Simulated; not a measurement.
# Cu4Sr2O8, PBE +U: a self-consistent calculation at fixed positions

Program: an electronic-structure code (development build), plane waves with its own PAW datasets. The cell is a known structure type with other elements put in, at an estimated volume. It was generated, and needn't be a real material.

## Input

Lengths are in Å, energies in eV and positions fractional. Keys for the starting density, mixing and convergence are left out.

```yaml
crystal:
  lattice:
    - [0.0, 5.89237197, 0.0]
    - [5.89237197, 0.0, 0.0]
    - [2.94618648, 2.94618648, -4.84672274]
  atoms:
    - { symbol: Cu, position: [0.5, 0.5, 0.0] }
    - { symbol: Cu, position: [0.0, 0.5, 0.5] }
    - { symbol: Cu, position: [0.0, 0.5, 0.0] }
    - { symbol: Cu, position: [0.0, 0.0, 0.5] }
    - { symbol: Sr, position: [0.375, 0.125, 0.75] }
    - { symbol: Sr, position: [0.625, 0.875, 0.25] }
    - { symbol: O, position: [0.3464, 0.4608, 0.3534] }
    - { symbol: O, position: [0.9608, 0.3002, 0.8534] }
    - { symbol: O, position: [0.8002, 0.1858, 0.3534] }
    - { symbol: O, position: [0.6858, 0.8464, 0.8534] }
    - { symbol: O, position: [0.6536, 0.5392, 0.6466] }
    - { symbol: O, position: [0.0392, 0.6998, 0.1466] }
    - { symbol: O, position: [0.1998, 0.8142, 0.6466] }
    - { symbol: O, position: [0.3142, 0.1536, 0.1466] }
kpoints:
  mp_grid: { grid: [4, 4, 4], shift: [0.0, 0.0, 0.0] }
magnetization:
  spin_polarized: true
scf:
  occupations: { method: fermi_dirac }
hamiltonian:
  pseudopotentials: { kind: paw }
  xc: pbe
  hubbard:
    projectors: all-electron-ortho-atomic
    sites: [{ species: Cu, l: d, u: 7.06, j: 0.75 }]
basis:
  ecutwfc: 420
```

## Result

- Free energy: -38119.4161 eV per cell, -2722.8154 eV per atom (its zero depends on the PAW datasets)
- Energy extrapolated to zero smearing: -38119.4010 eV per cell
- Valence electrons: 144
- k-points at the start of the run: 14
- Spin: collinear, with every site's spin moment under 0.01 μB

Electrons near each atom are the smooth valence density's integral over a sphere (radii in Å: Cu 1.40, Sr 1.40, O 0.95). The spheres may overlap, only waves up to 11 Å⁻¹ are summed, and the values aren't ionic charges.

| Atom | Electrons |
|---|---|
| Cu 1 | 19.43 |
| Cu 2 | 19.43 |
| Cu 3 | 19.43 |
| Cu 4 | 19.43 |
| Sr 5 | 8.14 |
| Sr 6 | 8.14 |
| O 7 | 5.59 |
| O 8 | 5.59 |
| O 9 | 5.59 |
| O 10 | 5.59 |
| O 11 | 5.59 |
| O 12 | 5.59 |
| O 13 | 5.59 |
| O 14 | 5.59 |

Long-wave Fourier components of the smooth valence density, as its integral over the cell times exp(-iG·r), in electrons:

| h k l | d, Å | Re | Im |
|---|---|---|---|
| 0 1 0 | 5.035 | -27.1 | 0.00 |
| 0 1 1 | 5.035 | -27.1 | 0.00 |
| 1 0 0 | 5.035 | 27.1 | 0.00 |
| 1 0 1 | 5.035 | -27.1 | 0.00 |
| 1 1 2 | 3.159 | 7.26 | 0.00 |
| 1 -1 1 | 3.159 | 7.26 | 0.00 |
| 1 -1 -1 | 3.159 | -7.26 | 0.00 |
| 1 1 0 | 3.159 | -7.26 | 0.00 |
| 0 2 1 | 2.946 | -10.5 | 0.00 |
| 2 0 1 | 2.946 | 10.5 | 0.00 |
| 0 1 2 | 2.833 | -22.9 | 0.00 |
| 0 1 -1 | 2.833 | -22.9 | 0.00 |
| 1 0 2 | 2.833 | 22.9 | 0.00 |
| 1 0 -1 | 2.833 | -22.9 | 0.00 |

This state isn't known to be the ground state.
